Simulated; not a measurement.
# O2Au2F2Ca2, PBE: a self-consistent calculation at fixed positions

Program: an electronic-structure code (development build), plane waves with its own PAW datasets. The cell is a known structure type with other elements put in, then strained and with its atoms displaced. It was generated, and needn't be a real material.

## Input

Lengths are in Å, energies in eV and positions fractional. Keys for the starting density, mixing and convergence are left out.

```yaml
crystal:
  lattice:
    - [2.628587, 2.618195, 0.078754]
    - [2.565391, -2.554999, -0.070515]
    - [-0.02089, -0.378465, -13.145999]
  atoms:
    - { symbol: O, position: [0.245703, 0.282028, 0.983485] }
    - { symbol: O, position: [0.699094, 0.702913, 0.006082] }
    - { symbol: Au, position: [0.231631, 0.72396, 0.90068] }
    - { symbol: Au, position: [0.760392, 0.270145, 0.089368] }
    - { symbol: F, position: [0.210237, 0.255756, 0.501886] }
    - { symbol: F, position: [0.792751, 0.781715, 0.493721] }
    - { symbol: Ca, position: [0.254487, 0.788661, 0.606122] }
    - { symbol: Ca, position: [0.72394, 0.212413, 0.398203] }
kpoints:
  mp_grid: { grid: [5, 5, 2], shift: [0.0, 0.0, 0.0] }
magnetization:
  spin_polarized: false
scf:
  occupations: { method: fermi_dirac }
  lower_state_search: "off"
hamiltonian:
  pseudopotentials: { kind: paw }
  xc: pbe
basis:
  ecutwfc: 420
```

## Result

- Free energy: -32679.0413 eV per cell, -4084.8802 eV per atom (its zero depends on the PAW datasets)
- Energy extrapolated to zero smearing: -32678.9395 eV per cell
- Valence electrons: 84
- k-points at the start of the run: 26
- Spin: not polarised

Electrons near each atom are the smooth valence density's integral over a sphere (radii in Å: O 0.95, Au 1.40, F 0.96, Ca 1.40). The spheres may overlap, only waves up to 11 Å⁻¹ are summed, and the values aren't ionic charges.

| Atom | Electrons |
|---|---|
| O 1 | 5.56 |
| O 2 | 5.58 |
| Au 3 | 17.86 |
| Au 4 | 17.86 |
| F 5 | 6.77 |
| F 6 | 6.79 |
| Ca 7 | 8.51 |
| Ca 8 | 8.66 |

Long-wave Fourier components of the smooth valence density, as its integral over the cell times exp(-iG·r), in electrons:

| h k l | d, Å | Re | Im |
|---|---|---|---|
| 0 0 1 | 13.130 | 13.5 | 1.36 |
| 0 0 2 | 6.565 | 41.5 | 1.76 |
| 0 0 3 | 4.377 | -3.38 | -0.34 |
| 1 0 0 | 3.708 | 2.95 | -0.27 |
| 0 1 0 | 3.619 | -2.30 | -0.34 |
| 1 0 -1 | 3.609 | -24.9 | -0.70 |
| 1 0 1 | 3.529 | 21.6 | 1.23 |
| 0 1 1 | 3.524 | -29.9 | -0.77 |
| 0 1 -1 | 3.454 | 12.0 | 0.04 |
| 1 0 -2 | 3.289 | -10.1 | 1.48 |
| 0 0 4 | 3.282 | -7.86 | 0.12 |
| 0 1 2 | 3.222 | -12.6 | -2.44 |
| 1 0 2 | 3.171 | 14.0 | 1.62 |
| 0 1 -2 | 3.118 | 8.93 | -1.34 |

This state isn't known to be the ground state.
